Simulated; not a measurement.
# CeN, PBEsol +U with spin-orbit coupling: a self-consistent calculation at fixed positions

Program: an electronic-structure code (development build), plane waves with its own PAW datasets. The cell is a known structure type with other elements put in, at an estimated volume, with no exact symmetry. It was generated, and needn't be a real material.

## Input

Lengths are in Å, energies in eV and positions fractional. Keys for the starting density, mixing and convergence are left out.

```yaml
crystal:
  lattice:
    - [0.0, 2.46981215, 2.46981215]
    - [2.46981215, 0.0, 2.46981215]
    - [2.46981215, 2.46981215, 0.0]
  atoms:
    - { symbol: Ce, position: [0.997456671, 0.003908064, 0.000655751] }
    - { symbol: "N", position: [0.506166489, 0.495990442, 0.488691393] }
kpoints:
  mp_grid: { grid: [6, 6, 6], shift: [0.0, 0.0, 0.0] }
magnetization:
  noncollinear: true
  spin_orbit: true
scf:
  occupations: { method: fermi_dirac }
hamiltonian:
  pseudopotentials: { kind: paw_fr }
  xc: pbesol
  hubbard:
    projectors: all-electron-ortho-atomic
    sites: [{ species: Ce, l: f, u_eff: 2.42 }]
basis:
  ecutwfc: 420
```

## Result

- Free energy: -6871.2210 eV per cell, -3435.6105 eV per atom (its zero depends on the PAW datasets)
- Energy extrapolated to zero smearing: -6871.1953 eV per cell
- Valence electrons: 17
- k-points at the start of the run: 112
- Spin: spinor wavefunctions, with every site's spin moment under 0.01 μB

Electrons near each atom are the smooth valence density's integral over a sphere (radii in Å: Ce 1.40, N 1.02). The spheres may overlap, only waves up to 11 Å⁻¹ are summed, and the values aren't ionic charges.

| Atom | Electrons |
|---|---|
| Ce 1 | 9.50 |
| N 2 | 4.84 |

Eigenvalues of the Hubbard occupation matrices (spin and orbital together):

- Ce 1 4f: 0.03 0.03 0.03 0.03 0.03 0.03 0.07 0.07 0.09 0.09 0.09 0.09 0.10 0.10

Long-wave Fourier components of the smooth valence density, as its integral over the cell times exp(-iG·r), in electrons:

| h k l | d, Å | Re | Im |
|---|---|---|---|
| 0 0 1 | 2.852 | 0.82 | -0.25 |
| 0 1 0 | 2.852 | 0.81 | -0.18 |
| 1 0 0 | 2.852 | 0.81 | 0.20 |
| 1 1 1 | 2.852 | 0.81 | -0.24 |
| 0 1 1 | 2.470 | 5.81 | 0.20 |
| 1 0 1 | 2.470 | 5.82 | 0.13 |
| 1 1 0 | 2.470 | 5.82 | -0.06 |
| 0 1 -1 | 1.746 | 2.05 | -0.08 |
| 1 0 -1 | 1.746 | 2.04 | -0.16 |
| 1 1 2 | 1.746 | 2.04 | 0.19 |
| 1 2 1 | 1.746 | 2.05 | 0.11 |
| 1 -1 0 | 1.746 | 2.05 | -0.08 |
| 2 1 1 | 1.746 | 2.05 | 0.03 |
| 0 1 2 | 1.489 | -1.21 | -0.16 |

This state isn't known to be the ground state. An open f shell has many self-consistent states, and a run often ends in a higher one.
